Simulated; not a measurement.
# Li4Ti2O4, LDA: a self-consistent calculation at fixed positions

Program: an electronic-structure code (development build), plane waves with its own PAW datasets. The cell is a known structure type with other elements put in, at an estimated volume. It was generated, and needn't be a real material.

## Input

Lengths are in Å, energies in eV and positions fractional. Keys for the starting density, mixing and convergence are left out.

```yaml
crystal:
  lattice:
    - [0.0, 5.65199907, 0.0]
    - [-1.63159259, 2.82599953, 5.41617175]
    - [1.63159259, 2.82599953, 5.41617175]
  atoms:
    - { symbol: Li, position: [0.47115, 0.19545, 0.19555] }
    - { symbol: Li, position: [0.97115, 0.69545, 0.69555] }
    - { symbol: Li, position: [0.02885, 0.30455, 0.30445] }
    - { symbol: Li, position: [0.52885, 0.80455, 0.80445] }
    - { symbol: Ti, position: [0.0, 0.0, 0.0] }
    - { symbol: Ti, position: [0.5, 0.5, 0.5] }
    - { symbol: O, position: [0.20885, 0.12455, 0.12445] }
    - { symbol: O, position: [0.70885, 0.62455, 0.62445] }
    - { symbol: O, position: [0.29115, 0.37545, 0.37555] }
    - { symbol: O, position: [0.79115, 0.87545, 0.87555] }
kpoints:
  mp_grid: { grid: [4, 6, 6], shift: [0.0, 0.5, 0.5] }
magnetization:
  spin_polarized: true
scf:
  occupations: { method: fermi_dirac, width: 0.0214 }
hamiltonian:
  pseudopotentials: { kind: paw }
  xc: lda
basis:
  ecutwfc: 420
```

## Result

- Free energy: -7937.2396 eV per cell, -793.7240 eV per atom (its zero depends on the PAW datasets)
- Energy extrapolated to zero smearing: -7937.2361 eV per cell
- Valence electrons: 60
- k-points at the start of the run: 72 (the crystal's symmetry wasn't imposed)
- Spin: collinear
- Total spin moment of the cell: about 0.0 μB

Electrons near each atom are the smooth valence density's integral over a sphere (radii in Å: Li 1.40, Ti 1.40, O 0.95). The spheres may overlap, only waves up to 11 Å⁻¹ are summed, and the values aren't ionic charges. The spin moments are the program's own, from other spheres that don't overlap.

| Atom | Electrons | Spin moment, μB |
|---|---|---|
| Li 1 | 3.67 | 0.00 |
| Li 2 | 3.67 | 0.00 |
| Li 3 | 3.67 | 0.00 |
| Li 4 | 3.67 | 0.00 |
| Ti 5 | 10.83 | 0.72 |
| Ti 6 | 10.83 | -0.72 |
| O 7 | 5.62 | 0.00 |
| O 8 | 5.62 | 0.00 |
| O 9 | 5.62 | 0.00 |
| O 10 | 5.62 | 0.00 |

Long-wave Fourier components of the smooth valence density, as its integral over the cell times exp(-iG·r), in electrons:

| h k l | d, Å | Re | Im |
|---|---|---|---|
| 0 1 1 | 5.416 | 12.5 | 0.00 |
| 1 0 1 | 2.826 | 1.63 | 0.00 |
| 1 1 0 | 2.826 | 1.62 | 0.00 |
| 2 1 1 | 2.826 | 1.61 | 0.00 |
| 0 2 2 | 2.708 | -1.94 | 0.00 |
| 1 0 -1 | 2.506 | 25.0 | 0.00 |
| 1 -1 0 | 2.506 | 25.0 | 0.00 |
| 1 1 2 | 2.506 | 5.44 | 0.00 |
| 1 2 1 | 2.506 | 5.45 | 0.00 |
| 2 0 0 | 2.506 | 5.45 | 0.00 |
| 2 2 2 | 2.506 | 24.9 | 0.00 |
| 1 -2 -1 | 1.955 | 19.6 | 0.00 |
| 1 -1 -2 | 1.955 | 19.6 | 0.00 |
| 1 2 3 | 1.955 | 9.58 | 0.00 |

This state isn't known to be the ground state.
